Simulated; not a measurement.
# IrK2F6S, a composed functional: a self-consistent calculation at fixed positions

Program: an electronic-structure code (development build), plane waves with its own PAW datasets. The cell is a crystal's, with a point defect. It was generated, and needn't be a real material.

## Input

Lengths are in Å, energies in eV and positions fractional. Keys for the starting density, mixing and convergence are left out.

```yaml
crystal:
  lattice:
    - [6.137366, -0.047239, -0.003868]
    - [-3.109593, 5.365825, 0.031213]
    - [-0.003104, 0.027126, 4.935329]
  atoms:
    - { symbol: Ir, position: [0.002429, 0.989328, 0.484807] }
    - { symbol: K, position: [0.662419, 0.335413, 0.220315] }
    - { symbol: K, position: [0.339739, 0.672531, 0.801493] }
    - { symbol: F, position: [0.137233, 0.286848, 0.276421] }
    - { symbol: F, position: [0.718088, 0.842896, 0.291096] }
    - { symbol: F, position: [0.153788, 0.863074, 0.30009] }
    - { symbol: F, position: [0.312137, 0.160358, 0.72161] }
    - { symbol: F, position: [0.862885, 0.693346, 0.722219] }
    - { symbol: F, position: [0.840938, 0.128876, 0.703599] }
    - { symbol: S, position: [0.124134, 0.971389, 0.900846] }
kpoints:
  mp_grid: { grid: [4, 4, 4], shift: [0.0, 0.0, 0.0] }
magnetization:
  spin_polarized: false
scf:
  occupations: { method: tetrahedron }
  lower_state_search: "off"
hamiltonian:
  pseudopotentials: { kind: paw }
  xc: { exchange: { pbe: 0.81, b88: 0.19 }, correlation: vwn5 }
total_charge: -2
basis:
  ecutwfc: 420
```

## Result

- Free energy: -20954.1129 eV per cell, -2095.4113 eV per atom (its zero depends on the PAW datasets)
- Valence electrons: 85
- k-points at the start of the run: 36
- Spin: not polarised

Electrons near each atom are the smooth valence density's integral over a sphere (radii in Å: Ir 1.40, K 1.40, F 0.96, S 1.32). The spheres may overlap, only waves up to 11 Å⁻¹ are summed, and the values aren't ionic charges.

| Atom | Electrons |
|---|---|
| Ir 1 | 17.91 |
| K 2 | 7.89 |
| K 3 | 7.94 |
| F 4 | 6.82 |
| F 5 | 6.90 |
| F 6 | 6.97 |
| F 7 | 7.12 |
| F 8 | 6.87 |
| F 9 | 6.80 |
| S 10 | 7.61 |

Long-wave Fourier components of the smooth valence density, as its integral over the cell times exp(-iG·r), in electrons:

| h k l | d, Å | Re | Im |
|---|---|---|---|
| 1 -1 0 | 5.357 | 22.0 | -6.14 |
| 0 1 0 | 5.341 | 23.7 | 1.95 |
| 1 0 0 | 5.286 | 21.8 | -2.89 |
| 0 0 1 | 4.935 | -15.1 | 1.18 |
| 0 1 1 | 3.645 | -16.4 | 0.59 |
| 1 -1 -1 | 3.641 | -12.5 | 0.64 |
| 1 -1 1 | 3.618 | -13.8 | -2.16 |
| 1 0 1 | 3.615 | -10.2 | -3.80 |
| 0 1 -1 | 3.605 | -9.78 | -0.78 |
| 1 0 -1 | 3.599 | -17.0 | -2.32 |
| 1 -2 0 | 3.101 | 12.0 | -2.71 |
| 2 -1 0 | 3.068 | 10.3 | -2.37 |
| 1 1 0 | 3.060 | 13.0 | -0.54 |
| 2 -2 0 | 2.679 | -11.8 | -2.34 |

This state isn't known to be the ground state.
